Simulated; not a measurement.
# H8N4Gd4, r2SCAN: a self-consistent calculation at fixed positions

Program: an electronic-structure code (development build), plane waves with its own PAW datasets. The cell is a known structure type with other elements put in, then strained and with its atoms displaced. It was generated, and needn't be a real material.

## Input

Lengths are in Å, energies in eV and positions fractional. Keys for the starting density, mixing and convergence are left out.

```yaml
crystal:
  lattice:
    - [-4.75114, -0.000706, 4.25051]
    - [4.717588, 0.009195, 4.213262]
    - [-0.010992, 5.461746, 4.237392]
  atoms:
    - { symbol: H, position: [0.331864, 0.405501, 0.884558] }
    - { symbol: H, position: [0.300616, 0.212274, 0.125731] }
    - { symbol: H, position: [0.597477, 0.673015, 0.100591] }
    - { symbol: H, position: [0.78533, 0.716294, 0.879228] }
    - { symbol: H, position: [0.426059, 0.836608, 0.618166] }
    - { symbol: H, position: [0.453852, 0.028582, 0.388692] }
    - { symbol: H, position: [0.160464, 0.573993, 0.383269] }
    - { symbol: H, position: [0.974818, 0.545496, 0.617544] }
    - { symbol: "N", position: [0.236797, 0.244977, 0.001892] }
    - { symbol: "N", position: [0.756807, 0.773051, 0.990093] }
    - { symbol: "N", position: [0.513529, 0.016008, 0.492543] }
    - { symbol: "N", position: [0.985207, 0.490428, 0.495547] }
    - { symbol: Gd, position: [0.843661, 0.861935, 0.299277] }
    - { symbol: Gd, position: [0.155427, 0.147337, 0.699961] }
    - { symbol: Gd, position: [0.899827, 0.39879, 0.208378] }
    - { symbol: Gd, position: [0.598054, 0.100905, 0.788513] }
kpoints:
  mp_grid: { grid: [4, 4, 4], shift: [0.0, 0.0, 0.5] }
magnetization:
  spin_polarized: false
scf:
  occupations: { method: fermi_dirac, width: 0.0449 }
  lower_state_search: standard
hamiltonian:
  pseudopotentials: { kind: paw }
  xc: r2scan
basis:
  ecutwfc: 500
```

## Result

- Free energy: -39024.3955 eV per cell, -2439.0247 eV per atom (its zero depends on the PAW datasets)
- Energy extrapolated to zero smearing: -39024.3620 eV per cell
- Valence electrons: 100
- k-points at the start of the run: 32
- Spin: not polarised

Electrons near each atom are the smooth valence density's integral over a sphere (radii in Å: H 0.66, N 1.02, Gd 1.40). The spheres may overlap, only waves up to 11 Å⁻¹ are summed, and the values aren't ionic charges.

| Atom | Electrons |
|---|---|
| H 1 | 1.18 |
| H 2 | 0.91 |
| H 3 | 1.19 |
| H 4 | 1.14 |
| H 5 | 0.99 |
| H 6 | 1.17 |
| H 7 | 1.05 |
| H 8 | 0.97 |
| N 9 | 5.38 |
| N 10 | 5.50 |
| N 11 | 5.45 |
| N 12 | 5.35 |
| Gd 13 | 15.90 |
| Gd 14 | 15.90 |
| Gd 15 | 15.91 |
| Gd 16 | 15.91 |

Long-wave Fourier components of the smooth valence density, as its integral over the cell times exp(-iG·r), in electrons:

| h k l | d, Å | Re | Im |
|---|---|---|---|
| 1 0 1 | 5.479 | 17.6 | -18.3 |
| 1 0 0 | 5.479 | 15.7 | 16.9 |
| 0 0 1 | 5.457 | -1.73 | 0.01 |
| 0 1 1 | 5.454 | 15.3 | 17.7 |
| 0 1 0 | 5.440 | 18.1 | -17.6 |
| 1 -1 0 | 4.734 | -0.06 | 1.29 |
| 1 1 1 | 4.232 | -0.06 | -0.82 |
| 1 -1 -1 | 3.580 | 3.57 | -0.04 |
| 1 -1 1 | 3.572 | 7.75 | 0.96 |
| 1 1 2 | 3.348 | -28.8 | -0.60 |
| 1 1 0 | 3.341 | -31.3 | 0.62 |
| 2 0 1 | 3.167 | 26.4 | -0.02 |
| 1 0 2 | 3.155 | -20.4 | -19.4 |
| 1 0 -1 | 3.155 | -20.4 | 19.9 |

This state isn't known to be the ground state.
